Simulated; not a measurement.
# Rb2KF6V, PBE: a self-consistent calculation at fixed positions

Program: an electronic-structure code (development build), plane waves with its own PAW datasets. The cell matches entry 1534153 of the Crystallography Open Database, at 0.975 times its volume per atom.

## Input

Lengths are in Å, energies in eV and positions fractional. Keys for the starting density, mixing and convergence are left out.

```yaml
crystal:
  lattice:
    - [0.0, 4.389658, 4.389658]
    - [4.389658, 0.0, 4.389658]
    - [4.389658, 4.389658, 0.0]
  atoms:
    - { symbol: Rb, position: [0.25, 0.25, 0.25] }
    - { symbol: Rb, position: [0.75, 0.75, 0.75] }
    - { symbol: K, position: [0.5, 0.5, 0.5] }
    - { symbol: F, position: [0.78, 0.22, 0.22] }
    - { symbol: F, position: [0.22, 0.78, 0.22] }
    - { symbol: F, position: [0.22, 0.78, 0.78] }
    - { symbol: F, position: [0.78, 0.22, 0.78] }
    - { symbol: F, position: [0.22, 0.22, 0.78] }
    - { symbol: F, position: [0.78, 0.78, 0.22] }
    - { symbol: V, position: [0.0, 0.0, 0.0] }
kpoints:
  mp_grid: { grid: [4, 4, 4], shift: [0.0, 0.0, 0.0] }
magnetization:
  spin_polarized: false
scf:
  occupations: { method: fermi_dirac }
  lower_state_search: "off"
hamiltonian:
  pseudopotentials: { kind: paw }
  xc: pbe
basis:
  ecutwfc: 420
```

## Result

- Free energy: -15846.3288 eV per cell, -1584.6329 eV per atom (its zero depends on the PAW datasets)
- Energy extrapolated to zero smearing: -15846.1409 eV per cell
- Valence electrons: 82
- k-points at the start of the run: 8
- Spin: not polarised

Electrons near each atom are the smooth valence density's integral over a sphere (radii in Å: Rb 1.40, K 1.40, F 0.96, V 1.40). The spheres may overlap, only waves up to 11 Å⁻¹ are summed, and the values aren't ionic charges.

| Atom | Electrons |
|---|---|
| Rb 1 | 7.44 |
| Rb 2 | 7.44 |
| K 3 | 7.97 |
| F 4 | 6.73 |
| F 5 | 6.73 |
| F 6 | 6.73 |
| F 7 | 6.73 |
| F 8 | 6.73 |
| F 9 | 6.73 |
| V 10 | 13.11 |

Long-wave Fourier components of the smooth valence density, as its integral over the cell times exp(-iG·r), in electrons:

| h k l | d, Å | Re | Im |
|---|---|---|---|
| 0 0 1 | 5.069 | 10.9 | 0.00 |
| 0 1 0 | 5.069 | 10.9 | 0.00 |
| 1 0 0 | 5.069 | 10.9 | 0.00 |
| 1 1 1 | 5.069 | 10.9 | 0.00 |
| 0 1 1 | 4.390 | 18.3 | 0.00 |
| 1 0 1 | 4.390 | 18.3 | 0.00 |
| 1 1 0 | 4.390 | 18.3 | 0.00 |
| 0 1 -1 | 3.104 | 12.7 | 0.00 |
| 1 0 -1 | 3.104 | 12.7 | 0.00 |
| 1 1 2 | 3.104 | 12.7 | 0.00 |
| 1 2 1 | 3.104 | 12.7 | 0.00 |
| 1 -1 0 | 3.104 | 12.7 | 0.00 |
| 2 1 1 | 3.104 | 12.7 | 0.00 |
| 0 1 2 | 2.647 | 1.37 | 0.00 |

This state isn't known to be the ground state.
